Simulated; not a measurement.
# Se4SnCdCu2, RPBE with spin-orbit coupling: a self-consistent calculation at fixed positions

Program: an electronic-structure code (development build), plane waves with its own PAW datasets. The cell matches entry 1531985 of the Crystallography Open Database, at 1.044 times its volume per atom.

## Input

Lengths are in Å, energies in eV and positions fractional. Keys for the starting density, mixing and convergence are left out.

```yaml
crystal:
  lattice:
    - [0.0, 5.91855, 0.0]
    - [5.91855, 0.0, 0.0]
    - [2.959275, 2.959275, -5.784884]
  atoms:
    - { symbol: Se, position: [0.39975, 0.39975, 0.7247] }
    - { symbol: Se, position: [0.60025, 0.12445, 0.2753] }
    - { symbol: Se, position: [0.87555, 0.87555, 0.7247] }
    - { symbol: Se, position: [0.12445, 0.60025, 0.2753] }
    - { symbol: Sn, position: [0.5, 0.5, 0.0] }
    - { symbol: Cd, position: [0.0, 0.0, 0.0] }
    - { symbol: Cu, position: [0.75, 0.25, 0.5], spin: 1, spin_axis: [0.41446, 0.41446, -0.81021] }
    - { symbol: Cu, position: [0.25, 0.75, 0.5], spin: 1, spin_axis: [0.41446, 0.41446, -0.81021] }
kpoints:
  mp_grid: { grid: [4, 4, 3], shift: [0.0, 0.0, 0.0] }
magnetization:
  noncollinear: true
  spin_orbit: true
scf:
  occupations: { method: fermi_dirac }
hamiltonian:
  pseudopotentials: { kind: paw_fr }
  xc: rpbe
basis:
  ecutwfc: 420
```

## Result

- Free energy: -49465.8664 eV per cell, -6183.2333 eV per atom (its zero depends on the PAW datasets)
- Energy extrapolated to zero smearing: -49465.8577 eV per cell
- Valence electrons: 136
- k-points at the start of the run: 26
- Spin: spinor wavefunctions, with every site's spin moment under 0.01 μB

Electrons near each atom are the smooth valence density's integral over a sphere (radii in Å: Se 1.40, Sn 1.40, Cd 1.40, Cu 1.40). The spheres may overlap, only waves up to 11 Å⁻¹ are summed, and the values aren't ionic charges.

| Atom | Electrons |
|---|---|
| Se 1 | 15.13 |
| Se 2 | 15.13 |
| Se 3 | 15.13 |
| Se 4 | 15.13 |
| Sn 5 | 12.33 |
| Cd 6 | 18.67 |
| Cu 7 | 18.55 |
| Cu 8 | 18.55 |

Long-wave Fourier components of the smooth valence density, as its integral over the cell times exp(-iG·r), in electrons:

| h k l | d, Å | Re | Im |
|---|---|---|---|
| 0 0 1 | 5.785 | -14.7 | 0.00 |
| 0 1 0 | 5.269 | 3.22 | 0.00 |
| 0 1 1 | 5.269 | 3.22 | 0.00 |
| 1 0 0 | 5.269 | 3.22 | 0.00 |
| 1 0 1 | 5.269 | 3.22 | 0.00 |
| 1 1 1 | 4.185 | -6.46 | 0.00 |
| 1 -1 0 | 4.185 | -6.46 | 0.00 |
| 1 1 0 | 3.391 | 54.0 | 46.0 |
| 1 1 2 | 3.391 | 54.0 | -46.0 |
| 1 -1 1 | 3.391 | 54.0 | 46.0 |
| 1 -1 -1 | 3.391 | 54.0 | -46.0 |
| 0 1 2 | 3.231 | 8.52 | 0.00 |
| 0 1 -1 | 3.231 | 8.52 | 0.00 |
| 1 0 2 | 3.231 | 8.52 | 0.00 |

This state isn't known to be the ground state.
